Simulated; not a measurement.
# AuF5Ni, a composed functional: a self-consistent calculation at fixed positions

Program: an electronic-structure code (development build), plane waves with its own PAW datasets. The cell is a slab in vacuum. It was generated, and needn't be a real material.

## Input

Lengths are in Å, energies in eV and positions fractional. Keys for the starting density, mixing and convergence are left out.

```yaml
crystal:
  lattice:
    - [6.924656, 0.0, 0.0]
    - [-3.18013, 6.267386, 0.0]
    - [0.0, 0.0, 11.44231]
  atoms:
    - { symbol: Au, position: [0.830296, 0.134545, 0.114798] }
    - { symbol: F, position: [0.023392, 0.022116, 0.157332] }
    - { symbol: F, position: [0.620854, 0.224847, 0.076182] }
    - { symbol: F, position: [0.471764, 0.527135, 0.023808] }
    - { symbol: F, position: [0.052307, 0.38959, 0.053118] }
    - { symbol: F, position: [0.595591, 0.86771, 0.164087] }
    - { symbol: Ni, position: [0.319332, 0.622566, 0.116025] }
kpoints:
  mp_grid: { grid: [3, 3, 1], shift: [0.5, 0.5, 0.0] }
magnetization:
  spin_polarized: true
scf:
  occupations: { method: cold, width: 0.0501 }
hamiltonian:
  pseudopotentials: { kind: paw }
  xc: { exchange: { pbe: 0.61, b88: 0.39 }, correlation: pbe }
basis:
  ecutwfc: 420
```

## Result

- Free energy: -23045.7217 eV per cell, -3292.2460 eV per atom (its zero depends on the PAW datasets)
- Energy extrapolated to zero smearing: -23045.7217 eV per cell
- Valence electrons: 72
- k-points at the start of the run: 5
- Spin: collinear
- Total spin moment of the cell: about 2.0 μB

Electrons near each atom are the smooth valence density's integral over a sphere (radii in Å: Au 1.40, F 0.96, Ni 1.38). The spheres may overlap, only waves up to 11 Å⁻¹ are summed, and the values aren't ionic charges. The spin moments are the program's own, from other spheres that don't overlap.

| Atom | Electrons | Spin moment, μB |
|---|---|---|
| Au 1 | 18.45 | 0.01 |
| F 2 | 6.69 | 0.00 |
| F 3 | 6.69 | 0.00 |
| F 4 | 6.59 | 0.30 |
| F 5 | 6.73 | 0.04 |
| F 6 | 6.72 | 0.03 |
| Ni 7 | 17.35 | 1.43 |

Long-wave Fourier components of the smooth valence density, as its integral over the cell times exp(-iG·r), in electrons:

| h k l | d, Å | Re | Im |
|---|---|---|---|
| 0 0 1 | 11.442 | 53.6 | -41.7 |
| 0 1 0 | 6.267 | -0.28 | -6.83 |
| 1 0 0 | 6.175 | -3.06 | 3.78 |
| 1 -1 0 | 5.944 | -7.23 | 40.9 |
| 0 0 2 | 5.721 | 13.5 | -55.3 |
| 0 1 1 | 5.497 | -6.42 | -13.9 |
| 0 1 -1 | 5.497 | -3.76 | -0.80 |
| 1 0 1 | 5.434 | -0.13 | 1.67 |
| 1 0 -1 | 5.434 | -6.55 | 2.13 |
| 1 -1 1 | 5.275 | 19.2 | 34.1 |
| 1 -1 -1 | 5.275 | -31.8 | 24.7 |
| 0 1 2 | 4.225 | -17.7 | -11.7 |
| 0 1 -2 | 4.225 | -9.38 | -3.52 |
| 1 0 2 | 4.197 | -0.67 | -1.24 |

This state isn't known to be the ground state.
